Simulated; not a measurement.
# Ba2CoO6W, a composed functional: a self-consistent calculation at fixed positions

Program: an electronic-structure code (development build), plane waves with its own PAW datasets. The cell is strained, with displaced atoms. It was generated, and needn't be a real material.

## Input

Lengths are in Å, energies in eV and positions fractional. Keys for the starting density, mixing and convergence are left out.

```yaml
crystal:
  lattice:
    - [-0.0096, 4.018859, 4.007168]
    - [3.971429, 0.013173, 3.984395]
    - [3.963035, 3.987691, 0.021567]
  atoms:
    - { symbol: Ba, position: [0.245383, 0.248427, 0.250726] }
    - { symbol: Ba, position: [0.745833, 0.775303, 0.747498] }
    - { symbol: Co, position: [0.019994, 0.003942, 0.966221] }
    - { symbol: O, position: [0.725551, 0.198521, 0.288954] }
    - { symbol: O, position: [0.195786, 0.767531, 0.280443] }
    - { symbol: O, position: [0.223551, 0.736186, 0.758127] }
    - { symbol: O, position: [0.728261, 0.276289, 0.716572] }
    - { symbol: O, position: [0.25291, 0.276757, 0.751917] }
    - { symbol: O, position: [0.760522, 0.73089, 0.201697] }
    - { symbol: W, position: [0.502328, 0.486881, 0.500112] }
kpoints:
  mp_grid: { grid: [4, 4, 4], shift: [0.5, 0.5, 0.0] }
magnetization:
  spin_polarized: false
scf:
  occupations: { method: fermi_dirac, width: 0.0224 }
  lower_state_search: "off"
hamiltonian:
  pseudopotentials: { kind: paw }
  xc: { exchange: r2scan, correlation: pbe }
basis:
  ecutwfc: 500
```

## Result

- Free energy: -30873.4087 eV per cell, -3087.3409 eV per atom (its zero depends on the PAW datasets)
- Energy extrapolated to zero smearing: -30873.4034 eV per cell
- Valence electrons: 87
- k-points at the start of the run: 32
- Spin: not polarised

Electrons near each atom are the smooth valence density's integral over a sphere (radii in Å: Ba 1.40, Co 1.39, O 0.95, W 1.40). The spheres may overlap, only waves up to 11 Å⁻¹ are summed, and the values aren't ionic charges.

| Atom | Electrons |
|---|---|
| Ba 1 | 7.44 |
| Ba 2 | 7.49 |
| Co 3 | 16.84 |
| O 4 | 5.76 |
| O 5 | 5.73 |
| O 6 | 5.79 |
| O 7 | 5.89 |
| O 8 | 5.86 |
| O 9 | 5.75 |
| W 10 | 13.45 |

Long-wave Fourier components of the smooth valence density, as its integral over the cell times exp(-iG·r), in electrons:

| h k l | d, Å | Re | Im |
|---|---|---|---|
| 1 0 0 | 4.625 | 5.85 | -1.46 |
| 1 1 1 | 4.611 | 0.06 | -0.10 |
| 0 1 0 | 4.590 | 5.02 | -0.76 |
| 0 0 1 | 4.577 | 2.61 | 3.37 |
| 1 0 1 | 3.997 | 23.2 | -0.65 |
| 1 1 0 | 3.985 | 22.1 | 4.42 |
| 0 1 1 | 3.972 | 22.0 | 3.39 |
| 2 1 1 | 2.838 | 16.4 | -0.62 |
| 1 -1 0 | 2.824 | 16.5 | -4.26 |
| 1 0 -1 | 2.813 | 15.5 | -3.11 |
| 1 2 1 | 2.813 | 17.5 | -3.45 |
| 1 1 2 | 2.811 | 15.0 | 3.65 |
| 0 1 -1 | 2.806 | 15.3 | 2.89 |
| 2 0 1 | 2.418 | 5.62 | -0.15 |

This state isn't known to be the ground state.
